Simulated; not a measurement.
# Ge2Au2Y2, a composed functional: a self-consistent calculation at fixed positions

Program: an electronic-structure code (development build), plane waves with its own PAW datasets. The cell matches entry 1510171 of the Crystallography Open Database, at 1.015 times its volume per atom.

## Input

Lengths are in Å, energies in eV and positions fractional. Keys for the starting density, mixing and convergence are left out.

```yaml
crystal:
  lattice:
    - [2.215838, 3.837942, 0.0]
    - [-2.215838, 3.837942, 0.0]
    - [0.0, 0.0, 7.344524]
  atoms:
    - { symbol: Ge, position: [0.3333, 0.3334, 0.825] }
    - { symbol: Ge, position: [0.6666, 0.6667, 0.325] }
    - { symbol: Au, position: [0.3333, 0.3334, 0.25] }
    - { symbol: Au, position: [0.6666, 0.6667, 0.75] }
    - { symbol: "Y", position: [0.0, 0.0, 0.0341] }
    - { symbol: "Y", position: [0.0, 0.0, 0.5341] }
kpoints:
  mp_grid: { grid: [3, 3, 2], shift: [0, 0, 0] }
magnetization:
  spin_polarized: false
scf:
  occupations: { method: fermi_dirac }
hamiltonian:
  pseudopotentials: { kind: paw }
  xc:
    exchange: pbe
    correlation: pbe
    exx: [{ coeff: 0.169, omega: 0.471 }, { coeff: 0.13 }]
basis:
  ecutwfc: 420
```

## Result

The hybrid ran on the mesh above. Its free energy and density were then corrected to a 5×5×3 mesh, by adding the change that a PBE run showed between the two meshes.

- Free energy: -42596.3709 eV per cell, -7099.3951 eV per atom (its zero depends on the PAW datasets)
- Valence electrons: 88
- k-points at the start of the run: 8
- Spin: not polarised

Electrons near each atom are the smooth valence density's integral over a sphere (radii in Å: Ge 1.40, Au 1.40, Y 1.40). The spheres may overlap, only waves up to 11 Å⁻¹ are summed, and the values aren't ionic charges.

| Atom | Electrons |
|---|---|
| Ge 1 | 13.07 |
| Ge 2 | 13.07 |
| Au 3 | 18.07 |
| Au 4 | 18.07 |
| Y 5 | 8.83 |
| Y 6 | 8.83 |

Long-wave Fourier components of the smooth valence density, as its integral over the cell times exp(-iG·r), in electrons:

| h k l | d, Å | Re | Im |
|---|---|---|---|
| 0 1 0 | 3.838 | -11.7 | 0.01 |
| 1 0 0 | 3.838 | -11.7 | -0.01 |
| 1 1 0 | 3.838 | -11.7 | 0.00 |
| 0 0 2 | 3.672 | -28.2 | 12.1 |
| 0 1 1 | 3.401 | -6.48 | -8.20 |
| 0 1 -1 | 3.401 | 6.47 | -8.20 |
| 1 0 1 | 3.401 | -6.47 | -8.20 |
| 1 0 -1 | 3.401 | 6.48 | -8.20 |
| 1 1 1 | 3.401 | 6.47 | 8.20 |
| 1 1 -1 | 3.401 | -6.47 | 8.20 |
| 0 1 2 | 2.653 | 23.7 | -11.0 |
| 0 1 -2 | 2.653 | 23.7 | 11.0 |
| 1 0 2 | 2.653 | 23.7 | -11.0 |
| 1 0 -2 | 2.653 | 23.7 | 11.0 |

This state isn't known to be the ground state.
